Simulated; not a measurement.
# Fe4Sr6N10Br4, r2SCAN: a self-consistent calculation at fixed positions

Program: an electronic-structure code (development build), plane waves with its own PAW datasets. The cell is a known structure type with other elements put in, at an estimated volume. It was generated, and needn't be a real material.

## Input

Lengths are in Å, energies in eV and positions fractional. Keys for the starting density, mixing and convergence are left out.

```yaml
crystal:
  lattice:
    - [4.014266, 4.014266, 0.0]
    - [6.021399, 2.007133, -12.072978]
    - [2.007133, 6.021399, -12.072978]
  atoms:
    - { symbol: Fe, position: [0.34202, 0.07899, 0.07899], spin: 4.0 }
    - { symbol: Fe, position: [0.84202, 0.57899, 0.57899], spin: 4.0 }
    - { symbol: Fe, position: [0.15798, 0.42101, 0.42101], spin: 4.0 }
    - { symbol: Fe, position: [0.65798, 0.92101, 0.92101], spin: 4.0 }
    - { symbol: Sr, position: [0.0, 0.0, 0.0] }
    - { symbol: Sr, position: [0.5, 0.5, 0.5] }
    - { symbol: "N", position: [0.0, 0.5, 0.5] }
    - { symbol: "N", position: [0.5, 0.0, 0.0] }
    - { symbol: Br, position: [0.08996, 0.20502, 0.20502] }
    - { symbol: Br, position: [0.58996, 0.70502, 0.70502] }
    - { symbol: Br, position: [0.41004, 0.29498, 0.29498] }
    - { symbol: Br, position: [0.91004, 0.79498, 0.79498] }
    - { symbol: "N", position: [0.4302, 0.1599, 0.6599] }
    - { symbol: "N", position: [0.9302, 0.6599, 0.1599] }
    - { symbol: "N", position: [0.4302, 0.6599, 0.1599] }
    - { symbol: "N", position: [0.9302, 0.1599, 0.6599] }
    - { symbol: "N", position: [0.0698, 0.3401, 0.8401] }
    - { symbol: "N", position: [0.5698, 0.8401, 0.3401] }
    - { symbol: "N", position: [0.0698, 0.8401, 0.3401] }
    - { symbol: "N", position: [0.5698, 0.3401, 0.8401] }
    - { symbol: Sr, position: [0.31484, 0.84258, 0.84258] }
    - { symbol: Sr, position: [0.81484, 0.34258, 0.34258] }
    - { symbol: Sr, position: [0.18516, 0.65742, 0.65742] }
    - { symbol: Sr, position: [0.68516, 0.15742, 0.15742] }
kpoints:
  mp_grid: { grid: [4, 3, 3], shift: [0.0, 0.0, 0.0] }
magnetization:
  spin_polarized: true
scf:
  occupations: { method: fermi_dirac }
hamiltonian:
  pseudopotentials: { kind: paw }
  xc: r2scan
basis:
  ecutwfc: 500
```

## Result

- Free energy: -54309.2074 eV per cell, -2262.8836 eV per atom (its zero depends on the PAW datasets)
- Energy extrapolated to zero smearing: -54309.1126 eV per cell
- Valence electrons: 202
- k-points at the start of the run: 14
- Spin: collinear

Electrons near each atom are the smooth valence density's integral over a sphere (radii in Å: Fe 1.40, Sr 1.40, N 1.02, Br 1.40). The spheres may overlap, only waves up to 11 Å⁻¹ are summed, and the values aren't ionic charges. The spin moments are the program's own, from other spheres that don't overlap.

| Atom | Electrons | Spin moment, μB |
|---|---|---|
| Fe 1 | 16.07 | 2.74 |
| Fe 2 | 16.07 | 2.74 |
| Fe 3 | 16.07 | 2.74 |
| Fe 4 | 16.07 | 2.74 |
| Sr 5 | 8.01 | 0.00 |
| Sr 6 | 8.01 | 0.00 |
| N 7 | 4.74 | 0.53 |
| N 8 | 4.74 | 0.53 |
| Br 9 | 6.23 | 0.02 |
| Br 10 | 6.23 | 0.02 |
| Br 11 | 6.23 | 0.02 |
| Br 12 | 6.23 | 0.02 |
| N 13 | 4.69 | 0.57 |
| N 14 | 4.69 | 0.57 |
| N 15 | 4.69 | 0.57 |
| N 16 | 4.69 | 0.57 |
| N 17 | 4.69 | 0.57 |
| N 18 | 4.69 | 0.57 |
| N 19 | 4.69 | 0.57 |
| N 20 | 4.69 | 0.57 |
| Sr 21 | 8.13 | 0.02 |
| Sr 22 | 8.13 | 0.02 |
| Sr 23 | 8.13 | 0.02 |
| Sr 24 | 8.13 | 0.02 |

Long-wave Fourier components of the smooth valence density, as its integral over the cell times exp(-iG·r), in electrons:

| h k l | d, Å | Re | Im |
|---|---|---|---|
| 0 1 1 | 12.073 | 42.0 | 0.00 |
| 0 2 2 | 6.037 | -33.9 | 0.00 |
| 0 3 3 | 4.024 | -36.6 | 0.00 |
| 1 0 1 | 3.960 | -32.2 | 0.00 |
| 1 1 0 | 3.960 | -32.2 | 0.00 |
| 1 1 2 | 3.960 | -32.2 | 0.00 |
| 1 2 1 | 3.960 | -32.2 | 0.00 |
| 1 0 -1 | 3.592 | -11.3 | 0.00 |
| 1 -1 0 | 3.592 | -11.3 | 0.00 |
| 1 2 3 | 3.592 | -11.3 | 0.00 |
| 1 3 2 | 3.592 | -11.3 | 0.00 |
| 1 -1 -2 | 3.087 | 30.9 | 0.00 |
| 1 -2 -1 | 3.087 | 30.9 | 0.00 |
| 1 3 4 | 3.087 | 30.9 | 0.00 |

This state isn't known to be the ground state.
